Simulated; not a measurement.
# HoNi2Os3, PBE: a self-consistent calculation at fixed positions

Program: an electronic-structure code (development build), plane waves with its own PAW datasets. The cell is a known structure type with other elements put in, at an estimated volume. It was generated, and needn't be a real material.

## Input

Lengths are in Å, energies in eV and positions fractional. Keys for the starting density, mixing and convergence are left out.

```yaml
crystal:
  lattice:
    - [5.84408356, 0.0, 0.0]
    - [-2.92204229, 5.06112692, 0.0]
    - [0.0, 0.0, 3.14901182]
  atoms:
    - { symbol: Ho, position: [0.0, 0.0, 0.0] }
    - { symbol: Ni, position: [0.3333, 0.6667, 0.0] }
    - { symbol: Ni, position: [0.6666, 0.3333, 0.0] }
    - { symbol: Os, position: [0.5, 0.0, 0.5] }
    - { symbol: Os, position: [0.5, 0.5, 0.5] }
    - { symbol: Os, position: [0.0, 0.5, 0.5] }
kpoints:
  mp_grid: { grid: [4, 4, 6], shift: [0.0, 0.0, 0.5] }
magnetization:
  spin_polarized: false
scf:
  occupations: { method: fermi_dirac, width: 0.1415 }
  lower_state_search: "off"
hamiltonian:
  pseudopotentials: { kind: paw }
  xc: pbe
basis:
  ecutwfc: 420
```

## Result

- Free energy: -57146.2653 eV per cell, -9524.3775 eV per atom (its zero depends on the PAW datasets)
- Energy extrapolated to zero smearing: -57145.5269 eV per cell
- Valence electrons: 105
- k-points at the start of the run: 21
- Spin: not polarised

Electrons near each atom are the smooth valence density's integral over a sphere (radii in Å: Ho 1.40, Ni 1.38, Os 1.40). The spheres may overlap, only waves up to 11 Å⁻¹ are summed, and the values aren't ionic charges.

| Atom | Electrons |
|---|---|
| Ho 1 | 18.89 |
| Ni 2 | 18.96 |
| Ni 3 | 18.96 |
| Os 4 | 15.03 |
| Os 5 | 15.03 |
| Os 6 | 15.03 |

Long-wave Fourier components of the smooth valence density, as its integral over the cell times exp(-iG·r), in electrons:

| h k l | d, Å | Re | Im |
|---|---|---|---|
| 0 1 0 | 5.061 | -11.5 | 0.00 |
| 1 -1 0 | 5.061 | -11.5 | -0.01 |
| 1 0 0 | 5.061 | -11.5 | -0.01 |
| 0 0 1 | 3.149 | 13.2 | 0.00 |
| 1 1 0 | 2.922 | 31.2 | 0.01 |
| 1 -2 0 | 2.922 | 31.2 | 0.01 |
| 2 -1 0 | 2.922 | 31.2 | 0.02 |
| 0 1 1 | 2.674 | 7.64 | 0.00 |
| 0 1 -1 | 2.674 | 7.64 | 0.00 |
| 1 0 1 | 2.674 | 7.63 | 0.00 |
| 1 0 -1 | 2.674 | 7.63 | 0.00 |
| 1 -1 1 | 2.674 | 7.63 | 0.00 |
| 1 -1 -1 | 2.674 | 7.63 | 0.00 |
| 0 2 0 | 2.531 | 21.6 | 0.00 |

This state isn't known to be the ground state.
